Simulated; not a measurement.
# Al2HgS4, r2SCAN: a self-consistent calculation at fixed positions

Program: an electronic-structure code (development build), plane waves with its own PAW datasets. The cell is strained, with displaced atoms. It was generated, and needn't be a real material.

## Input

Lengths are in Å, energies in eV and positions fractional. Keys for the starting density, mixing and convergence are left out.

```yaml
crystal:
  lattice:
    - [0.129712, 5.89599, 0.223423]
    - [5.676748, 0.129712, -0.094646]
    - [2.991702, 2.804003, -4.950732]
  atoms:
    - { symbol: Al, position: [0.489104, 0.501165, 0.002393] }
    - { symbol: Hg, position: [0.006425, 0.01057, 0.028577] }
    - { symbol: Al, position: [0.741151, 0.255567, 0.473875] }
    - { symbol: S, position: [0.410987, 0.382835, 0.741088] }
    - { symbol: S, position: [0.563075, 0.143803, 0.28929] }
    - { symbol: S, position: [0.892185, 0.850786, 0.715294] }
    - { symbol: S, position: [0.151007, 0.562361, 0.300642] }
kpoints:
  mp_grid: { grid: [4, 4, 4], shift: [0.5, 0.5, 0.5] }
magnetization:
  spin_polarized: false
scf:
  occupations: { method: fermi_dirac, width: 0.1206 }
  lower_state_search: "off"
hamiltonian:
  pseudopotentials: { kind: paw }
  xc: r2scan
basis:
  ecutwfc: 500
```

## Result

- Free energy: -18537.4932 eV per cell, -2648.2133 eV per atom (its zero depends on the PAW datasets)
- Energy extrapolated to zero smearing: -18537.4931 eV per cell
- Valence electrons: 50
- k-points at the start of the run: 32
- Spin: not polarised

Electrons near each atom are the smooth valence density's integral over a sphere (radii in Å: Al 1.40, Hg 1.40, S 1.32). The spheres may overlap, only waves up to 11 Å⁻¹ are summed, and the values aren't ionic charges.

| Atom | Electrons |
|---|---|
| Al 1 | 2.37 |
| Hg 2 | 18.44 |
| Al 3 | 2.15 |
| S 4 | 5.40 |
| S 5 | 5.49 |
| S 6 | 5.24 |
| S 7 | 5.32 |

Long-wave Fourier components of the smooth valence density, as the integral over the cell of the density times exp(-iG·r), in electrons:

| h k l | d, Å | Re | Im |
|---|---|---|---|
| 1 0 0 | 5.255 | 13.2 | -0.75 |
| 0 1 1 | 5.012 | 12.2 | -2.31 |
| 0 0 1 | 5.001 | 12.6 | -2.91 |
| 1 0 1 | 4.897 | 12.3 | -3.61 |
| 0 1 0 | 4.856 | 12.9 | -3.65 |
| 1 1 1 | 4.179 | 14.9 | -4.94 |
| 1 -1 0 | 3.988 | 15.9 | -1.11 |
| 1 1 0 | 3.256 | 13.7 | 10.5 |
| 1 -1 -1 | 3.248 | 13.4 | -8.07 |
| 1 1 2 | 3.161 | 11.7 | -16.6 |
| 1 0 -1 | 3.006 | 13.0 | 0.81 |
| 1 -1 1 | 3.002 | 14.9 | 7.65 |
| 2 0 1 | 2.938 | 3.45 | -1.86 |
| 0 1 2 | 2.921 | 13.0 | -5.45 |

This state isn't known to be the ground state.
